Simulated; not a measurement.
# B2Pd4, PBE +U with spin-orbit coupling: a self-consistent calculation at fixed positions

Program: an electronic-structure code (development build), plane waves with its own PAW datasets. The cell is a known structure type with other elements put in, then strained and with its atoms displaced. It was generated, and needn't be a real material.

## Input

Lengths are in Å, energies in eV and positions fractional. Keys for the starting density, mixing and convergence are left out.

```yaml
crystal:
  lattice:
    - [-2.710244, 2.703372, 2.270051]
    - [2.674574, -2.700215, 2.223367]
    - [2.73858, 2.728552, -2.266256]
  atoms:
    - { symbol: B, position: [0.2537, 0.250728, 0.995552] }
    - { symbol: B, position: [0.767257, 0.751669, 0.003236] }
    - { symbol: Pd, position: [0.669212, 0.162589, 0.835876], spin: 1, spin_axis: [0.61113, 0.6089, -0.50573] }
    - { symbol: Pd, position: [0.182471, 0.336684, 0.519463], spin: 1, spin_axis: [0.61113, 0.6089, -0.50573] }
    - { symbol: Pd, position: [0.327658, 0.82625, 0.159377], spin: 1, spin_axis: [0.61113, 0.6089, -0.50573] }
    - { symbol: Pd, position: [0.837156, 0.662254, 0.509076], spin: 1, spin_axis: [0.61113, 0.6089, -0.50573] }
kpoints:
  mp_grid: { grid: [5, 5, 5], shift: [0.5, 0.5, 0.0] }
magnetization:
  noncollinear: true
  spin_orbit: true
scf:
  occupations: { method: fermi_dirac }
hamiltonian:
  pseudopotentials: { kind: paw_fr }
  xc: pbe
  hubbard:
    projectors: all-electron-ortho-atomic
    sites: [{ species: Pd, l: d, u_eff: 3.97 }]
basis:
  ecutwfc: 420
```

## Result

- Free energy: -28206.2293 eV per cell, -4701.0382 eV per atom (its zero depends on the PAW datasets)
- Energy extrapolated to zero smearing: -28206.1889 eV per cell
- Valence electrons: 78
- k-points at the start of the run: 125
- Spin: spinor wavefunctions, with every site's spin moment under 0.01 μB

Electrons near each atom are the smooth valence density's integral over a sphere (radii in Å: B 1.15, Pd 1.40). The spheres may overlap, only waves up to 11 Å⁻¹ are summed, and the values aren't ionic charges.

| Atom | Electrons |
|---|---|
| B 1 | 2.78 |
| B 2 | 2.78 |
| Pd 3 | 17.77 |
| Pd 4 | 17.77 |
| Pd 5 | 17.77 |
| Pd 6 | 17.76 |

Eigenvalues of the Hubbard occupation matrices (spin and orbital together):

- Pd 3 4d: 0.89 0.89 0.92 0.92 0.93 0.93 0.96 0.96 0.97 0.97
- Pd 4 4d: 0.89 0.89 0.92 0.92 0.94 0.94 0.96 0.96 0.97 0.97
- Pd 5 4d: 0.89 0.89 0.92 0.92 0.94 0.94 0.96 0.96 0.97 0.97
- Pd 6 4d: 0.89 0.89 0.92 0.92 0.94 0.94 0.96 0.96 0.97 0.97

Long-wave Fourier components of the smooth valence density, as its integral over the cell times exp(-iG·r), in electrons:

| h k l | d, Å | Re | Im |
|---|---|---|---|
| 0 0 1 | 3.854 | -9.36 | 2.70 |
| 1 -1 0 | 3.814 | -9.88 | -0.43 |
| 1 0 -1 | 3.484 | 0.06 | -0.43 |
| 1 0 0 | 3.465 | -0.15 | -0.88 |
| 0 1 -1 | 3.459 | 0.17 | 0.93 |
| 0 1 0 | 3.430 | -0.75 | 0.40 |
| 1 -1 1 | 2.716 | -21.0 | 1.80 |
| 1 -1 -1 | 2.706 | -19.2 | 0.04 |
| 1 1 -1 | 2.247 | 33.5 | 1.19 |
| 1 0 -2 | 2.151 | 25.0 | 0.70 |
| 0 1 -2 | 2.148 | -23.9 | -1.47 |
| 2 -1 -1 | 2.139 | -24.5 | 0.83 |
| 1 0 1 | 2.137 | -23.2 | 0.67 |
| 2 -1 0 | 2.136 | 23.8 | -2.19 |

This state isn't known to be the ground state.
